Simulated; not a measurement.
# C4Tb2, PBE: a self-consistent calculation at fixed positions

Program: an electronic-structure code (development build), plane waves with its own PAW datasets. The cell is strained, with displaced atoms. It was generated, and needn't be a real material.

## Input

Lengths are in Å, energies in eV and positions fractional. Keys for the starting density, mixing and convergence are left out.

```yaml
crystal:
  lattice:
    - [-1.792604, 5.604281, 3.307966]
    - [3.718253, 0.040731, 0.006431]
    - [1.874066, 1.864859, -3.253936]
  atoms:
    - { symbol: C, position: [0.198119, 0.387295, 0.420349] }
    - { symbol: C, position: [0.700141, 0.358366, 0.918646] }
    - { symbol: C, position: [0.297664, 0.610954, 0.088845] }
    - { symbol: C, position: [0.799187, 0.596177, 0.600512] }
    - { symbol: Tb, position: [0.007016, 0.995369, 0.998277] }
    - { symbol: Tb, position: [0.495438, 0.993831, 0.49434] }
kpoints:
  mp_grid: { grid: [3, 6, 5], shift: [0.5, 0.0, 0.5] }
magnetization:
  spin_polarized: false
scf:
  occupations: { method: fermi_dirac }
  lower_state_search: "off"
hamiltonian:
  pseudopotentials: { kind: paw }
  xc: pbe
basis:
  ecutwfc: 420
```

## Result

- Free energy: -20881.5629 eV per cell, -3480.2605 eV per atom (its zero depends on the PAW datasets)
- Energy extrapolated to zero smearing: -20880.7943 eV per cell
- Valence electrons: 54
- k-points at the start of the run: 46
- Spin: not polarised

Electrons near each atom are the smooth valence density's integral over a sphere (radii in Å: C 1.06, Tb 1.40). The spheres may overlap, only waves up to 11 Å⁻¹ are summed, and the values aren't ionic charges.

| Atom | Electrons |
|---|---|
| C 1 | 3.95 |
| C 2 | 4.01 |
| C 3 | 3.95 |
| C 4 | 4.00 |
| Tb 5 | 16.83 |
| Tb 6 | 16.82 |

Long-wave Fourier components of the smooth valence density, as its integral over the cell times exp(-iG·r), in electrons:

| h k l | d, Å | Re | Im |
|---|---|---|---|
| 1 0 0 | 6.525 | 0.07 | -1.22 |
| 0 0 1 | 3.743 | 0.11 | -0.13 |
| 1 0 -1 | 3.270 | 26.7 | -0.66 |
| 2 0 0 | 3.263 | 16.4 | -0.51 |
| 0 1 1 | 3.245 | 0.56 | -0.55 |
| 0 1 0 | 3.236 | 17.1 | 0.29 |
| 1 -1 -1 | 3.228 | 16.2 | -1.40 |
| 1 0 1 | 3.223 | 16.8 | 0.67 |
| 1 -1 0 | 3.197 | -0.72 | -0.63 |
| 1 1 0 | 2.672 | 0.26 | -0.70 |
| 1 1 1 | 2.664 | 29.3 | 1.35 |
| 2 -1 -1 | 2.635 | -0.40 | -1.46 |
| 2 -1 0 | 2.606 | 28.5 | -1.48 |
| 2 0 -1 | 2.480 | -0.06 | -1.02 |

This state isn't known to be the ground state.
